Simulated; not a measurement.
# Be4C2, a composed functional: a self-consistent calculation at fixed positions

Program: an electronic-structure code (development build), plane waves with its own PAW datasets. The cell is strained, with displaced atoms. It was generated, and needn't be a real material.

## Input

Lengths are in Å, energies in eV and positions fractional. Keys for the starting density, mixing and convergence are left out.

```yaml
crystal:
  lattice:
    - [-4.268037, 2.096021, 2.086216]
    - [2.185067, -0.011384, 2.199697]
    - [2.177431, 2.186593, -0.003747]
  atoms:
    - { symbol: Be, position: [0.113124, 0.312156, 0.369543] }
    - { symbol: Be, position: [0.634391, 0.936086, 0.872136] }
    - { symbol: Be, position: [0.40514, 0.08787, 0.170365] }
    - { symbol: Be, position: [0.859832, 0.61867, 0.627738] }
    - { symbol: C, position: [0.965943, 0.059468, 0.908911] }
    - { symbol: C, position: [0.49104, 0.506881, 0.515686] }
kpoints:
  mp_grid: { grid: [2, 4, 4], shift: [0, 0, 0] }
magnetization:
  spin_polarized: false
scf:
  occupations: { method: fermi_dirac }
hamiltonian:
  pseudopotentials: { kind: paw }
  xc:
    exchange: pbe
    correlation: pbe
    exx: [{ coeff: 0.181, omega: 1.017 }, { coeff: 0.039 }]
basis:
  ecutwfc: 420
```

## Result

The hybrid ran on the mesh above. Its free energy and density were then corrected to a 4×7×7 mesh, by adding the change that a PBE run showed between the two meshes.

- Free energy: -873.3310 eV per cell, -145.5552 eV per atom (its zero depends on the PAW datasets)
- Valence electrons: 16
- k-points at the start of the run: 20
- Spin: not polarised

Electrons near each atom are the smooth valence density's integral over a sphere (radii in Å: Be 1.31, C 1.06). The spheres may overlap, only waves up to 11 Å⁻¹ are summed, and the values aren't ionic charges.

| Atom | Electrons |
|---|---|
| Be 1 | 3.05 |
| Be 2 | 3.55 |
| Be 3 | 3.07 |
| Be 4 | 3.46 |
| C 5 | 4.24 |
| C 6 | 4.21 |

Long-wave Fourier components of the smooth valence density, as its integral over the cell times exp(-iG·r), in electrons:

| h k l | d, Å | Re | Im |
|---|---|---|---|
| 1 0 0 | 4.880 | -0.17 | 0.95 |
| 0 1 0 | 2.652 | 0.15 | -0.89 |
| 0 0 1 | 2.640 | -0.43 | 1.41 |
| 1 -1 -1 | 2.629 | -0.18 | -0.19 |
| 1 -1 0 | 2.530 | 3.58 | 1.42 |
| 1 0 -1 | 2.518 | 4.04 | -0.42 |
| 0 1 1 | 2.513 | 3.99 | 0.05 |
| 2 0 0 | 2.440 | 3.70 | 1.04 |
| 1 1 0 | 2.171 | 2.38 | -0.28 |
| 1 0 1 | 2.166 | 1.86 | 1.18 |
| 2 -1 -1 | 2.157 | 2.25 | 0.82 |
| 2 -1 0 | 1.983 | -0.22 | 0.74 |
| 2 0 -1 | 1.977 | -0.01 | -0.38 |
| 1 1 1 | 1.976 | -0.21 | 0.74 |

This state isn't known to be the ground state.
